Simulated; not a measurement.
# Ni5Ca, PBE: a self-consistent calculation at fixed positions

Program: an electronic-structure code (development build), plane waves with its own PAW datasets. The cell is a known structure type with other elements put in, then strained and with its atoms displaced. It was generated, and needn't be a real material.

## Input

Lengths are in Å, energies in eV and positions fractional. Keys for the starting density, mixing and convergence are left out.

```yaml
crystal:
  lattice:
    - [2.284302, 4.431765, 0.115811]
    - [-2.381372, 4.487809, 0.133554]
    - [-0.014449, 0.117244, 3.997092]
  atoms:
    - { symbol: Ni, position: [0.519482, 0.464566, 0.513835] }
    - { symbol: Ni, position: [0.456815, 0.019483, 0.496324] }
    - { symbol: Ni, position: [0.000455, 0.47748, 0.513351] }
    - { symbol: Ca, position: [0.975133, 0.028431, 0.973163] }
    - { symbol: Ni, position: [0.316975, 0.362498, 0.003396] }
    - { symbol: Ni, position: [0.639698, 0.69028, 0.963223] }
kpoints:
  mp_grid: { grid: [5, 4, 5], shift: [0.5, 0.0, 0.5] }
magnetization:
  spin_polarized: false
scf:
  occupations: { method: gaussian, width: 0.027 }
  lower_state_search: "off"
hamiltonian:
  pseudopotentials: { kind: paw }
  xc: pbe
basis:
  ecutwfc: 420
```

## Result

- Free energy: -31015.2674 eV per cell, -5169.2112 eV per atom (its zero depends on the PAW datasets)
- Energy extrapolated to zero smearing: -31015.2659 eV per cell
- Valence electrons: 100
- k-points at the start of the run: 51
- Spin: not polarised

Electrons near each atom are the smooth valence density's integral over a sphere (radii in Å: Ni 1.38, Ca 1.40). The spheres may overlap, only waves up to 11 Å⁻¹ are summed, and the values aren't ionic charges.

| Atom | Electrons |
|---|---|
| Ni 1 | 17.78 |
| Ni 2 | 17.95 |
| Ni 3 | 17.98 |
| Ca 4 | 8.67 |
| Ni 5 | 17.80 |
| Ni 6 | 17.73 |

Long-wave Fourier components of the smooth valence density, as its integral over the cell times exp(-iG·r), in electrons:

| h k l | d, Å | Re | Im |
|---|---|---|---|
| 1 1 0 | 4.453 | -22.3 | -2.67 |
| 0 1 0 | 4.171 | -23.7 | -6.13 |
| 1 0 0 | 4.095 | -23.8 | -3.39 |
| 0 0 1 | 3.992 | -8.61 | 6.61 |
| 1 1 1 | 3.061 | 9.90 | 3.05 |
| 0 1 1 | 2.932 | 2.25 | 4.88 |
| 1 1 -1 | 2.892 | 3.55 | 3.12 |
| 1 0 1 | 2.888 | 1.30 | -0.04 |
| 0 1 -1 | 2.838 | 7.17 | 9.94 |
| 1 0 -1 | 2.829 | 7.17 | 1.31 |
| 1 2 0 | 2.531 | 16.7 | -6.56 |
| 2 1 0 | 2.479 | 15.6 | 6.81 |
| 1 -1 0 | 2.332 | 15.1 | 1.62 |
| 2 2 0 | 2.227 | 23.7 | 9.30 |

This state isn't known to be the ground state.
